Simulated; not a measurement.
# YTi2O6, PBE: a self-consistent calculation at fixed positions

Program: an electronic-structure code (development build), plane waves with its own PAW datasets. The cell is a known structure type with other elements put in, then strained and with its atoms displaced. It was generated, and needn't be a real material.

## Input

Lengths are in Å, energies in eV and positions fractional. Keys for the starting density, mixing and convergence are left out.

```yaml
crystal:
  lattice:
    - [0.008181, 4.013756, 0.011173]
    - [4.843609, -1.99623, -0.036722]
    - [-1.492189, 1.985547, -6.091359]
  atoms:
    - { symbol: "Y", position: [0.029117, 0.01364, 0.002484] }
    - { symbol: Ti, position: [0.820144, 0.259118, 0.608368] }
    - { symbol: Ti, position: [0.150895, 0.732482, 0.390258] }
    - { symbol: O, position: [0.957923, 0.651376, 0.703572] }
    - { symbol: O, position: [0.049661, 0.364131, 0.303105] }
    - { symbol: O, position: [0.660211, 0.202175, 0.892275] }
    - { symbol: O, position: [0.32639, 0.788212, 0.103729] }
    - { symbol: O, position: [0.265464, 0.147543, 0.604889] }
    - { symbol: O, position: [0.756038, 0.852056, 0.41228] }
kpoints:
  mp_grid: { grid: [5, 4, 3], shift: [0.0, 0.5, 0.5] }
magnetization:
  spin_polarized: false
scf:
  occupations: { method: fermi_dirac }
  lower_state_search: "off"
hamiltonian:
  pseudopotentials: { kind: paw }
  xc: pbe
basis:
  ecutwfc: 420
```

## Result

- Free energy: -12263.5324 eV per cell, -1362.6147 eV per atom (its zero depends on the PAW datasets)
- Energy extrapolated to zero smearing: -12263.4294 eV per cell
- Valence electrons: 71
- k-points at the start of the run: 30
- Spin: not polarised

Electrons near each atom are the smooth valence density's integral over a sphere (radii in Å: Y 1.40, Ti 1.40, O 0.95). The spheres may overlap, only waves up to 11 Å⁻¹ are summed, and the values aren't ionic charges.

| Atom | Electrons |
|---|---|
| Y 1 | 8.83 |
| Ti 2 | 11.76 |
| Ti 3 | 12.17 |
| O 4 | 5.70 |
| O 5 | 5.79 |
| O 6 | 5.64 |
| O 7 | 5.62 |
| O 8 | 5.64 |
| O 9 | 5.69 |

Long-wave Fourier components of the smooth valence density, as its integral over the cell times exp(-iG·r), in electrons:

| h k l | d, Å | Re | Im |
|---|---|---|---|
| 0 0 1 | 6.106 | -10.9 | 0.51 |
| 0 1 0 | 4.715 | 8.67 | -0.24 |
| 0 1 -1 | 4.238 | -7.05 | -1.62 |
| 1 0 0 | 3.637 | 18.7 | -0.84 |
| 1 -1 1 | 3.619 | 14.0 | 0.02 |
| 1 -1 0 | 3.451 | -13.7 | -2.26 |
| 1 0 1 | 3.447 | -17.7 | -3.57 |
| 0 1 1 | 3.373 | 18.7 | 0.45 |
| 0 0 2 | 3.053 | 6.11 | -0.09 |
| 0 1 -2 | 2.887 | 19.5 | 0.85 |
| 1 0 -1 | 2.878 | 3.30 | -0.50 |
| 1 -1 2 | 2.858 | 3.64 | 0.09 |
| 1 -1 -1 | 2.624 | -4.99 | 0.21 |
| 1 0 2 | 2.614 | -3.92 | 1.45 |

This state isn't known to be the ground state.
